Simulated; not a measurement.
# K2H2Br2, PBE: a self-consistent calculation at fixed positions

Program: an electronic-structure code (development build), plane waves with its own PAW datasets. The cell is a known structure type with other elements put in, at an estimated volume. It was generated, and needn't be a real material.

## Input

Lengths are in Å, energies in eV and positions fractional. Keys for the starting density, mixing and convergence are left out.

```yaml
crystal:
  lattice:
    - [4.478203, 0.0, 0.0]
    - [0.0, 4.478203, 0.0]
    - [0.0, 0.0, 7.3167]
  atoms:
    - { symbol: K, position: [0.0, 0.5, 0.215] }
    - { symbol: K, position: [0.5, 0.0, 0.785] }
    - { symbol: H, position: [0.0, 0.0, 0.0] }
    - { symbol: H, position: [0.5, 0.5, 0.0] }
    - { symbol: Br, position: [0.0, 0.5, 0.65] }
    - { symbol: Br, position: [0.5, 0.0, 0.35] }
kpoints:
  mp_grid: { grid: [4, 4, 3], shift: [0.5, 0.5, 0.0] }
magnetization:
  spin_polarized: false
scf:
  occupations: { method: fermi_dirac }
  lower_state_search: "off"
hamiltonian:
  pseudopotentials: { kind: paw }
  xc: pbe
basis:
  ecutwfc: 420
```

## Result

- Free energy: -8674.8533 eV per cell, -1445.8089 eV per atom (its zero depends on the PAW datasets)
- Energy extrapolated to zero smearing: -8674.7409 eV per cell
- Valence electrons: 34
- k-points at the start of the run: 6
- Spin: not polarised

Electrons near each atom are the smooth valence density's integral over a sphere (radii in Å: K 1.40, H 0.66, Br 1.40). The spheres may overlap, only waves up to 11 Å⁻¹ are summed, and the values aren't ionic charges.

| Atom | Electrons |
|---|---|
| K 1 | 7.85 |
| K 2 | 7.85 |
| H 3 | 0.50 |
| H 4 | 0.50 |
| Br 5 | 5.98 |
| Br 6 | 5.98 |

Long-wave Fourier components of the smooth valence density, as its integral over the cell times exp(-iG·r), in electrons:

| h k l | d, Å | Re | Im |
|---|---|---|---|
| 0 0 1 | 7.317 | -1.84 | 0.00 |
| 0 1 1 | 3.820 | 0.00 | 5.19 |
| 0 1 -1 | 3.820 | 0.00 | -5.19 |
| 1 0 1 | 3.820 | 0.00 | -5.19 |
| 1 0 -1 | 3.820 | 0.00 | 5.19 |
| 0 0 2 | 3.658 | -11.6 | 0.00 |
| 1 1 0 | 3.167 | -15.5 | 0.00 |
| 1 -1 0 | 3.167 | -15.5 | 0.00 |
| 1 1 1 | 2.906 | 2.23 | 0.00 |
| 1 1 -1 | 2.906 | 2.23 | 0.00 |
| 1 -1 1 | 2.906 | 2.23 | 0.00 |
| 1 -1 -1 | 2.906 | 2.23 | 0.00 |
| 0 1 2 | 2.833 | 0.00 | 8.90 |
| 0 1 -2 | 2.833 | 0.00 | -8.90 |

This state isn't known to be the ground state.
